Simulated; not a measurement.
# BiBa2Sb2, PBE: a self-consistent calculation at fixed positions

Program: an electronic-structure code (development build), plane waves with its own PAW datasets. The cell is strained, with displaced atoms. It was generated, and needn't be a real material.

## Input

Lengths are in Å, energies in eV and positions fractional. Keys for the starting density, mixing and convergence are left out.

```yaml
crystal:
  lattice:
    - [-2.429713, 3.905728, 5.016194]
    - [4.875991, 0.002585, 0.006029]
    - [2.43385, 3.921335, -5.026307]
  atoms:
    - { symbol: Bi, position: [0.972506, 0.023474, 0.997488] }
    - { symbol: Ba, position: [0.716509, 0.240038, 0.25932] }
    - { symbol: Ba, position: [0.34051, 0.752641, 0.782973] }
    - { symbol: Sb, position: [0.711498, 0.568179, 0.723993] }
    - { symbol: Sb, position: [0.280727, 0.434768, 0.321249] }
kpoints:
  mp_grid: { grid: [3, 4, 3], shift: [0.5, 0.5, 0.5] }
magnetization:
  spin_polarized: false
scf:
  occupations: { method: cold, width: 0.0153 }
  lower_state_search: "off"
hamiltonian:
  pseudopotentials: { kind: paw }
  xc: pbe
basis:
  ecutwfc: 420
```

## Result

- Free energy: -37268.2111 eV per cell, -7453.6422 eV per atom (its zero depends on the PAW datasets)
- Energy extrapolated to zero smearing: -37268.2109 eV per cell
- Valence electrons: 65
- k-points at the start of the run: 18
- Spin: not polarised

Electrons near each atom are the smooth valence density's integral over a sphere (radii in Å: Bi 1.40, Ba 1.40, Sb 1.40). The spheres may overlap, only waves up to 11 Å⁻¹ are summed, and the values aren't ionic charges.

| Atom | Electrons |
|---|---|
| Bi 1 | 12.81 |
| Ba 2 | 7.37 |
| Ba 3 | 7.38 |
| Sb 4 | 13.12 |
| Sb 5 | 13.06 |

Long-wave Fourier components of the smooth valence density, as its integral over the cell times exp(-iG·r), in electrons:

| h k l | d, Å | Re | Im |
|---|---|---|---|
| 0 0 1 | 6.183 | 5.96 | 1.12 |
| 1 0 0 | 6.167 | 1.32 | 3.00 |
| 1 0 -1 | 5.024 | 23.1 | 6.42 |
| 0 1 0 | 4.391 | -9.82 | -1.38 |
| 1 -1 -1 | 4.383 | -7.95 | -0.77 |
| 0 1 1 | 4.141 | -2.75 | 0.18 |
| 1 -1 0 | 4.137 | 13.3 | 5.78 |
| 1 0 1 | 3.913 | -0.12 | 1.34 |
| 0 1 -1 | 3.199 | 28.0 | 1.47 |
| 1 1 0 | 3.196 | 11.5 | -0.97 |
| 1 -1 -2 | 3.194 | 15.0 | 2.73 |
| 2 -1 -1 | 3.188 | 22.7 | 4.28 |
| 0 0 2 | 3.091 | -13.1 | 6.32 |
| 2 0 0 | 3.084 | -13.6 | 3.68 |

This state isn't known to be the ground state.
